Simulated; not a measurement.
# V2Li2O6, r2SCAN +U: a self-consistent calculation at fixed positions

Program: an electronic-structure code (development build), plane waves with its own PAW datasets. The cell is a known structure type with other elements put in, at an estimated volume. It was generated, and needn't be a real material.

## Input

Lengths are in Å, energies in eV and positions fractional. Keys for the starting density, mixing and convergence are left out.

```yaml
crystal:
  lattice:
    - [3.62508258, 3.62508258, 0.0]
    - [3.62508258, -3.62508258, 0.0]
    - [0.0, 0.0, 3.62508258]
  atoms:
    - { symbol: V, position: [0.0, 0.5, 0.5] }
    - { symbol: V, position: [0.5, 0.0, 0.5] }
    - { symbol: Li, position: [0.0, 0.0, 0.0] }
    - { symbol: Li, position: [0.5, 0.5, 0.0] }
    - { symbol: O, position: [0.0, 0.5, 0.0] }
    - { symbol: O, position: [0.5, 0.0, 0.0] }
    - { symbol: O, position: [0.25, 0.75, 0.5] }
    - { symbol: O, position: [0.75, 0.25, 0.5] }
    - { symbol: O, position: [0.25, 0.25, 0.5] }
    - { symbol: O, position: [0.75, 0.75, 0.5] }
kpoints:
  mp_grid: { grid: [4, 4, 5], shift: [0.5, 0.5, 0.0] }
magnetization:
  spin_polarized: true
scf:
  occupations: { method: fermi_dirac }
hamiltonian:
  pseudopotentials: { kind: paw }
  xc: r2scan
  hubbard:
    projectors: all-electron-ortho-atomic
    sites: [{ species: V, l: d, u_eff: 1.51 }]
basis:
  ecutwfc: 500
```

## Result

- Free energy: -9659.6132 eV per cell, -965.9613 eV per atom (its zero depends on the PAW datasets)
- Energy extrapolated to zero smearing: -9659.6019 eV per cell
- Valence electrons: 68
- k-points at the start of the run: 9
- Spin: collinear, with every site's spin moment under 0.01 μB

Electrons near each atom are the smooth valence density's integral over a sphere (radii in Å: V 1.40, Li 1.40, O 0.95). The spheres may overlap, only waves up to 11 Å⁻¹ are summed, and the values aren't ionic charges.

| Atom | Electrons |
|---|---|
| V 1 | 14.63 |
| V 2 | 14.63 |
| Li 3 | 2.42 |
| Li 4 | 2.42 |
| O 5 | 5.81 |
| O 6 | 5.81 |
| O 7 | 5.81 |
| O 8 | 5.81 |
| O 9 | 5.81 |
| O 10 | 5.81 |

Long-wave Fourier components of the smooth valence density, as the integral over the cell of the density times exp(-iG·r), in electrons:

| h k l | d, Å | Re | Im |
|---|---|---|---|
| 1 -1 0 | 3.625 | -24.2 | 0.00 |
| 0 0 1 | 3.625 | -24.2 | 0.00 |
| 1 1 0 | 3.625 | -24.2 | 0.00 |
| 0 2 0 | 2.563 | 9.54 | 0.00 |
| 1 -1 1 | 2.563 | 9.54 | 0.00 |
| 1 -1 -1 | 2.563 | 9.54 | 0.00 |
| 2 0 0 | 2.563 | 9.54 | 0.00 |
| 1 1 1 | 2.563 | 9.54 | 0.00 |
| 1 1 -1 | 2.563 | 9.54 | 0.00 |
| 0 2 1 | 2.093 | 10.7 | 0.00 |
| 0 2 -1 | 2.093 | 10.7 | 0.00 |
| 2 0 1 | 2.093 | 10.7 | 0.00 |
| 2 0 -1 | 2.093 | 10.7 | 0.00 |
| 2 -2 0 | 1.812 | 28.5 | 0.00 |

This state isn't known to be the ground state.
